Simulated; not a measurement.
# Hg2K2O2, r2SCAN: a self-consistent calculation at fixed positions

Program: an electronic-structure code (development build), plane waves with its own PAW datasets. The cell is a known structure type with other elements put in, at an estimated volume. It was generated, and needn't be a real material.

## Input

Lengths are in Å, energies in eV and positions fractional. Keys for the starting density, mixing and convergence are left out.

```yaml
crystal:
  lattice:
    - [0.0, 3.582295, 0.0]
    - [6.366217, -1.791148, 0.0]
    - [1.766237, 0.0, -5.962716]
  atoms:
    - { symbol: Hg, position: [0.362, 0.724, 0.851] }
    - { symbol: Hg, position: [0.638, 0.276, 0.149] }
    - { symbol: K, position: [0.128, 0.256, 0.654] }
    - { symbol: K, position: [0.872, 0.744, 0.346] }
    - { symbol: O, position: [0.748, 0.496, 0.76] }
    - { symbol: O, position: [0.252, 0.504, 0.24] }
kpoints:
  mp_grid: { grid: [5, 3, 3], shift: [0.0, 0.0, 0.5] }
magnetization:
  spin_polarized: false
scf:
  occupations: { method: fermi_dirac, width: 0.0193 }
  lower_state_search: "off"
hamiltonian:
  pseudopotentials: { kind: paw }
  xc: r2scan
basis:
  ecutwfc: 500
```

## Result

- Free energy: -31876.2995 eV per cell, -5312.7166 eV per atom (its zero depends on the PAW datasets)
- Energy extrapolated to zero smearing: -31876.2962 eV per cell
- Valence electrons: 70
- k-points at the start of the run: 23
- Spin: not polarised

Electrons near each atom are the smooth valence density's integral over a sphere (radii in Å: Hg 1.40, K 1.40, O 0.95). The spheres may overlap, only waves up to 11 Å⁻¹ are summed, and the values aren't ionic charges.

| Atom | Electrons |
|---|---|
| Hg 1 | 18.45 |
| Hg 2 | 18.45 |
| K 3 | 7.90 |
| K 4 | 7.90 |
| O 5 | 5.51 |
| O 6 | 5.51 |

Long-wave Fourier components of the smooth valence density, as its integral over the cell times exp(-iG·r), in electrons:

| h k l | d, Å | Re | Im |
|---|---|---|---|
| 0 1 0 | 6.104 | -17.8 | 0.00 |
| 0 0 1 | 5.963 | 13.0 | 0.00 |
| 0 1 1 | 5.041 | -18.2 | 0.00 |
| 0 1 -1 | 3.764 | 10.1 | 0.00 |
| 1 0 0 | 3.437 | -10.3 | 0.00 |
| 1 -1 0 | 3.437 | -10.3 | 0.00 |
| 0 2 1 | 3.097 | -2.72 | 0.00 |
| 1 0 1 | 3.087 | -1.26 | 0.00 |
| 1 -1 -1 | 3.087 | -1.26 | 0.00 |
| 0 2 0 | 3.052 | -25.2 | 0.00 |
| 0 1 2 | 3.041 | -23.0 | 0.00 |
| 0 0 2 | 2.981 | -20.1 | 0.00 |
| 1 0 -1 | 2.880 | -25.0 | 0.00 |
| 1 -1 1 | 2.880 | -25.0 | 0.00 |

This state isn't known to be the ground state.
